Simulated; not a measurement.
# OC, a composed functional: a self-consistent calculation at fixed positions

Program: an electronic-structure code (development build), plane waves with its own PAW datasets. The system is an isolated atom, molecule or cluster in a periodic box.

## Input

Lengths are in Å, energies in eV and positions fractional. Keys for the starting density, mixing and convergence are left out.

```yaml
crystal:
  lattice:
    - [8.926805, 0.0, 0.0]
    - [0.0, 9.264649, 0.0]
    - [0.0, 0.0, 9.499131]
  atoms:
    - { symbol: O, position: [0.478251416, 0.54120072, 0.447534358], spin: 2.0 }
    - { symbol: C, position: [0.521748584, 0.45879928, 0.552465642] }
kpoints:
  mp_grid: { grid: [1, 1, 1], shift: [0, 0, 0] }
magnetization:
  spin_polarized: true
scf:
  occupations: { method: cold, width: 0.0133 }
hamiltonian:
  pseudopotentials: { kind: paw }
  xc: { exchange: pbesol, correlation: pbesol, exx: { coeff: 0.107 } }
basis:
  ecutwfc: 420
```

## Result

- Free energy: -805.3777 eV per cell, -402.6888 eV per atom (its zero depends on the PAW datasets)
- Valence electrons: 10
- k-points at the start of the run: 1
- Spin: collinear, with every site's spin moment under 0.01 μB

Electrons near each atom are the smooth valence density's integral over a sphere (radii in Å: O 0.95, C 1.06). The spheres may overlap, only waves up to 11 Å⁻¹ are summed, and the values aren't ionic charges.

| Atom | Electrons |
|---|---|
| O 1 | 5.66 |
| C 2 | 3.82 |

Long-wave Fourier components of the smooth valence density, as its integral over the cell times exp(-iG·r), in electrons:

| h k l | d, Å | Re | Im |
|---|---|---|---|
| 0 0 1 | 9.499 | -8.98 | -0.71 |
| 0 1 0 | 9.265 | -9.18 | 0.56 |
| 1 0 0 | 8.927 | -9.38 | -0.29 |
| 0 1 1 | 6.632 | 9.05 | 0.15 |
| 0 1 -1 | 6.632 | 7.45 | -1.25 |
| 1 0 1 | 6.505 | 8.02 | 0.99 |
| 1 0 -1 | 6.505 | 8.87 | -0.41 |
| 1 1 0 | 6.428 | 8.95 | -0.26 |
| 1 -1 0 | 6.428 | 8.28 | 0.85 |
| 1 1 1 | 5.324 | -8.42 | -0.45 |
| 1 1 -1 | 5.324 | -7.70 | 0.96 |
| 1 -1 1 | 5.324 | -6.32 | -1.51 |
| 1 -1 -1 | 5.324 | -8.61 | -0.14 |
| 0 0 2 | 4.750 | 6.46 | 1.38 |

This state isn't known to be the ground state.
